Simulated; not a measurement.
# Ca4Zr4Br2, HSE06: a self-consistent calculation at fixed positions

Program: an electronic-structure code (development build), plane waves with its own PAW datasets. The cell is a known structure type with other elements put in, then strained and with its atoms displaced. It was generated, and needn't be a real material.

## Input

Lengths are in Å, energies in eV and positions fractional. Keys for the starting density, mixing and convergence are left out.

```yaml
crystal:
  lattice:
    - [8.221718, 0.054798, -0.092305]
    - [0.054798, 7.612114, 0.095589]
    - [-0.043929, 0.045492, 3.763188]
  atoms:
    - { symbol: Ca, position: [0.179252, 0.681658, 0.493896] }
    - { symbol: Ca, position: [0.313448, 0.18046, 0.521539] }
    - { symbol: Ca, position: [0.834598, 0.316975, 0.505262] }
    - { symbol: Ca, position: [0.656626, 0.827405, 0.526722] }
    - { symbol: Zr, position: [0.6248, 0.11529, 0.989414] }
    - { symbol: Zr, position: [0.886668, 0.632873, 0.986467] }
    - { symbol: Zr, position: [0.374077, 0.881309, 0.019261] }
    - { symbol: Zr, position: [0.131033, 0.383286, 0.997208] }
    - { symbol: Br, position: [0.996841, 0.996655, 0.987367] }
    - { symbol: Br, position: [0.487621, 0.509986, 0.98745] }
kpoints:
  mp_grid: { grid: [1, 2, 3], shift: [0, 0, 0] }
magnetization:
  spin_polarized: false
scf:
  occupations: { method: fermi_dirac }
hamiltonian:
  pseudopotentials: { kind: paw }
  xc: hse06
basis:
  ecutwfc: 420
```

## Result

The hybrid ran on the mesh above. Its free energy and density were then corrected to a 3×3×5 mesh, by adding the change that a PBE run showed between the two meshes.

- Free energy: -29577.7126 eV per cell, -2957.7713 eV per atom (its zero depends on the PAW datasets)
- Valence electrons: 102
- k-points at the start of the run: 4
- Spin: not polarised

Electrons near each atom are the smooth valence density's integral over a sphere (radii in Å: Ca 1.40, Zr 1.40, Br 1.40). The spheres may overlap, only waves up to 11 Å⁻¹ are summed, and the values aren't ionic charges.

| Atom | Electrons |
|---|---|
| Ca 1 | 8.75 |
| Ca 2 | 8.74 |
| Ca 3 | 8.67 |
| Ca 4 | 8.76 |
| Zr 5 | 10.17 |
| Zr 6 | 10.14 |
| Zr 7 | 10.23 |
| Zr 8 | 10.22 |
| Br 9 | 6.09 |
| Br 10 | 6.08 |

Long-wave Fourier components of the smooth valence density, as its integral over the cell times exp(-iG·r), in electrons:

| h k l | d, Å | Re | Im |
|---|---|---|---|
| 1 0 0 | 8.219 | 0.24 | -2.46 |
| 0 1 0 | 7.610 | 1.33 | 1.22 |
| 1 1 0 | 5.624 | -15.9 | 0.79 |
| 1 -1 0 | 5.545 | -16.0 | 2.80 |
| 2 0 0 | 4.110 | -6.16 | -0.01 |
| 0 2 0 | 3.805 | -7.05 | 0.05 |
| 0 0 1 | 3.762 | 10.6 | 2.91 |
| 2 1 0 | 3.638 | -0.87 | 1.49 |
| 2 -1 0 | 3.595 | -0.01 | -3.38 |
| 1 2 0 | 3.472 | 0.74 | -0.72 |
| 1 0 -1 | 3.451 | 1.79 | 0.17 |
| 1 -2 0 | 3.434 | -3.41 | 0.50 |
| 0 1 1 | 3.406 | 0.81 | 1.17 |
| 1 0 1 | 3.391 | -1.44 | -0.10 |

This state isn't known to be the ground state.
